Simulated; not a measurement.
# ClBi2O4Ho, PBE: a self-consistent calculation at fixed positions

Program: an electronic-structure code (development build), plane waves with its own PAW datasets. The cell is disordered. It was generated, and needn't be a real material.

## Input

Lengths are in Å, energies in eV and positions fractional. Keys for the starting density, mixing and convergence are left out.

```yaml
crystal:
  lattice:
    - [5.440623, -0.078412, -0.120786]
    - [0.00258, 4.195047, -0.085503]
    - [0.106172, 0.810537, 5.896145]
  atoms:
    - { symbol: Cl, position: [0.320853, 0.164066, 0.486089] }
    - { symbol: Bi, position: [0.790639, 0.398079, 0.416646] }
    - { symbol: Bi, position: [0.245602, 0.643883, 0.980662] }
    - { symbol: O, position: [0.157119, 0.557462, 0.600529] }
    - { symbol: O, position: [0.991211, 0.936554, 0.622588] }
    - { symbol: O, position: [0.429352, 0.717704, 0.403679] }
    - { symbol: O, position: [0.09876, 0.817354, 0.326298] }
    - { symbol: Ho, position: [0.703075, 0.149819, 0.940009] }
kpoints:
  mp_grid: { grid: [4, 4, 3], shift: [0.0, 0.5, 0.5] }
magnetization:
  spin_polarized: false
scf:
  occupations: { method: fermi_dirac }
  lower_state_search: "off"
hamiltonian:
  pseudopotentials: { kind: paw }
  xc: pbe
basis:
  ecutwfc: 420
```

## Result

- Free energy: -39445.3765 eV per cell, -4930.6721 eV per atom (its zero depends on the PAW datasets)
- Energy extrapolated to zero smearing: -39444.9631 eV per cell
- Valence electrons: 82
- k-points at the start of the run: 24
- Spin: not polarised

Electrons near each atom are the smooth valence density's integral over a sphere (radii in Å: Cl 1.28, Bi 1.40, O 0.95, Ho 1.40). The spheres may overlap, only waves up to 11 Å⁻¹ are summed, and the values aren't ionic charges.

| Atom | Electrons |
|---|---|
| Cl 1 | 6.26 |
| Bi 2 | 12.75 |
| Bi 3 | 12.76 |
| O 4 | 5.48 |
| O 5 | 5.48 |
| O 6 | 5.45 |
| O 7 | 5.47 |
| Ho 8 | 18.89 |

Long-wave Fourier components of the smooth valence density, as the integral over the cell of the density times exp(-iG·r), in electrons:

| h k l | d, Å | Re | Im |
|---|---|---|---|
| 0 0 1 | 5.912 | -2.81 | 0.58 |
| 1 0 0 | 5.442 | 3.75 | 1.81 |
| 0 1 0 | 4.167 | -1.65 | -1.84 |
| 1 0 -1 | 4.013 | -6.76 | 4.71 |
| 1 0 1 | 3.995 | -9.57 | 7.40 |
| 0 1 1 | 3.609 | 11.9 | 1.17 |
| 1 -1 0 | 3.329 | -26.6 | 2.42 |
| 1 1 0 | 3.288 | 24.6 | 13.7 |
| 0 1 -1 | 3.234 | 2.14 | -9.66 |
| 1 -1 -1 | 3.027 | -6.94 | 13.9 |
| 1 1 1 | 2.989 | -3.67 | 18.5 |
| 0 0 2 | 2.956 | 24.8 | 17.4 |
| 1 -1 1 | 2.789 | -19.4 | 11.8 |
| 1 1 -1 | 2.771 | 19.1 | 17.4 |

This state isn't known to be the ground state. Spin polarisation was switched off, and a magnetic state may lie much lower.
